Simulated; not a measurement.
# Cu2FeGeSe4S, r2SCAN: a self-consistent calculation at fixed positions

Program: an electronic-structure code (development build), plane waves with its own PAW datasets. The cell is a crystal's, with a point defect. It was generated, and needn't be a real material.

## Input

Lengths are in Å, energies in eV and positions fractional. Keys for the starting density, mixing and convergence are left out.

```yaml
crystal:
  lattice:
    - [-0.018796, 5.720461, -0.123793]
    - [5.94848, -0.018796, -0.103128]
    - [3.066614, 2.972999, -5.732407]
  atoms:
    - { symbol: Cu, position: [0.749411, 0.25224, 0.498664] }
    - { symbol: Cu, position: [0.255676, 0.759478, 0.489689] }
    - { symbol: Fe, position: [0.005822, 0.998598, 0.996562] }
    - { symbol: Ge, position: [0.504385, 0.496334, 0.997093] }
    - { symbol: Se, position: [0.138155, 0.146553, 0.233226] }
    - { symbol: Se, position: [0.867465, 0.376114, 0.746689] }
    - { symbol: Se, position: [0.614116, 0.6123, 0.247366] }
    - { symbol: Se, position: [0.389472, 0.872466, 0.751722] }
    - { symbol: S, position: [0.286631, 0.275707, 0.593717] }
kpoints:
  mp_grid: { grid: [4, 4, 3], shift: [0.0, 0.5, 0.5] }
magnetization:
  spin_polarized: false
scf:
  occupations: { method: cold, width: 0.1931 }
  lower_state_search: "off"
hamiltonian:
  pseudopotentials: { kind: paw }
  xc: r2scan
basis:
  ecutwfc: 500
```

## Result

- Free energy: -44866.7052 eV per cell, -4985.1895 eV per atom (its zero depends on the PAW datasets)
- Energy extrapolated to zero smearing: -44866.7102 eV per cell
- Valence electrons: 138
- k-points at the start of the run: 24
- Spin: not polarised

Electrons near each atom are the smooth valence density's integral over a sphere (radii in Å: Cu 1.40, Fe 1.40, Ge 1.40, Se 1.40, S 1.32). The spheres may overlap, only waves up to 11 Å⁻¹ are summed, and the values aren't ionic charges.

| Atom | Electrons |
|---|---|
| Cu 1 | 18.57 |
| Cu 2 | 18.40 |
| Fe 3 | 15.49 |
| Ge 4 | 13.04 |
| Se 5 | 15.14 |
| Se 6 | 15.20 |
| Se 7 | 15.23 |
| Se 8 | 15.22 |
| S 9 | 5.59 |

Long-wave Fourier components of the smooth valence density, as its integral over the cell times exp(-iG·r), in electrons:

| h k l | d, Å | Re | Im |
|---|---|---|---|
| 0 0 1 | 5.612 | -10.5 | 1.99 |
| 0 1 1 | 5.333 | 4.18 | 4.49 |
| 1 0 1 | 5.186 | 2.72 | 1.85 |
| 0 1 0 | 5.178 | -0.17 | -6.46 |
| 1 0 0 | 5.006 | -2.31 | -4.59 |
| 1 -1 0 | 4.136 | -4.53 | -0.91 |
| 1 1 1 | 4.105 | -6.11 | -3.51 |
| 1 1 2 | 3.405 | 51.3 | 50.7 |
| 1 -1 1 | 3.341 | 51.6 | -43.0 |
| 1 -1 -1 | 3.319 | 51.5 | 42.6 |
| 1 1 0 | 3.228 | 47.9 | -45.9 |
| 0 1 2 | 3.219 | -1.87 | 0.04 |
| 1 0 2 | 3.195 | 1.67 | -2.23 |
| 0 1 -1 | 3.117 | 1.83 | 0.28 |

This state isn't known to be the ground state.
